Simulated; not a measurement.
# Sn2S4N4C4, PBE: a self-consistent calculation at fixed positions

Program: an electronic-structure code (development build), plane waves with its own PAW datasets. The cell matches entry 7237580 of the Crystallography Open Database, at 1.040 times its volume per atom.

## Input

Lengths are in Å, energies in eV and positions fractional. Keys for the starting density, mixing and convergence are left out.

```yaml
crystal:
  lattice:
    - [4.942818, 0.0, 0.0]
    - [-0.323099, 5.734224, 0.0]
    - [-1.31382, -1.933951, 10.048887]
  atoms:
    - { symbol: Sn, position: [0.67838, 0.18264, 0.24364] }
    - { symbol: Sn, position: [0.32162, 0.81736, 0.75636] }
    - { symbol: S, position: [0.23741, 0.86145, 0.09592] }
    - { symbol: S, position: [0.76259, 0.13855, 0.90408] }
    - { symbol: S, position: [0.1209, 0.2832, 0.62518] }
    - { symbol: S, position: [0.8791, 0.7168, 0.37482] }
    - { symbol: "N", position: [0.3627, 0.4093, 0.15043] }
    - { symbol: "N", position: [0.6373, 0.5907, 0.84957] }
    - { symbol: "N", position: [0.4208, 0.2229, 0.40715] }
    - { symbol: "N", position: [0.5792, 0.7771, 0.59285] }
    - { symbol: C, position: [0.3161, 0.598, 0.12839] }
    - { symbol: C, position: [0.6839, 0.402, 0.87161] }
    - { symbol: C, position: [0.3003, 0.2494, 0.49937] }
    - { symbol: C, position: [0.6997, 0.7506, 0.50063] }
kpoints:
  mp_grid: { grid: [4, 3, 2], shift: [0.0, 0.5, 0.0] }
magnetization:
  spin_polarized: false
scf:
  occupations: { method: fermi_dirac }
  lower_state_search: "off"
hamiltonian:
  pseudopotentials: { kind: paw }
  xc: pbe
basis:
  ecutwfc: 420
```

## Result

- Free energy: -18194.1291 eV per cell, -1299.5806 eV per atom (its zero depends on the PAW datasets)
- Energy extrapolated to zero smearing: -18194.1291 eV per cell
- Valence electrons: 88
- k-points at the start of the run: 14
- Spin: not polarised

Electrons near each atom are the smooth valence density's integral over a sphere (radii in Å: Sn 1.40, S 1.32, N 1.02, C 1.06). The spheres may overlap, only waves up to 11 Å⁻¹ are summed, and the values aren't ionic charges.

| Atom | Electrons |
|---|---|
| Sn 1 | 12.00 |
| Sn 2 | 12.00 |
| S 3 | 5.58 |
| S 4 | 5.58 |
| S 5 | 5.58 |
| S 6 | 5.58 |
| N 7 | 5.32 |
| N 8 | 5.32 |
| N 9 | 5.34 |
| N 10 | 5.34 |
| C 11 | 4.78 |
| C 12 | 4.78 |
| C 13 | 4.79 |
| C 14 | 4.79 |

Long-wave Fourier components of the smooth valence density, as its integral over the cell times exp(-iG·r), in electrons:

| h k l | d, Å | Re | Im |
|---|---|---|---|
| 0 0 1 | 10.049 | -2.42 | 0.00 |
| 0 1 0 | 5.631 | 2.20 | 0.00 |
| 0 1 -1 | 5.364 | 13.5 | 0.00 |
| 0 0 2 | 5.024 | -12.0 | 0.00 |
| 1 0 0 | 4.886 | -20.1 | 0.00 |
| 1 0 -1 | 4.658 | -7.98 | 0.00 |
| 0 1 1 | 4.559 | -18.4 | 0.00 |
| 1 0 1 | 4.171 | 5.71 | 0.00 |
| 0 1 -2 | 4.160 | -6.60 | 0.00 |
| 1 -1 0 | 3.848 | -6.33 | 0.00 |
| 1 0 -2 | 3.777 | 22.8 | 0.00 |
| 1 -1 1 | 3.617 | -16.2 | 0.00 |
| 1 1 -1 | 3.607 | -4.43 | 0.00 |
| 1 -1 -1 | 3.571 | -4.99 | 0.00 |

This state isn't known to be the ground state.
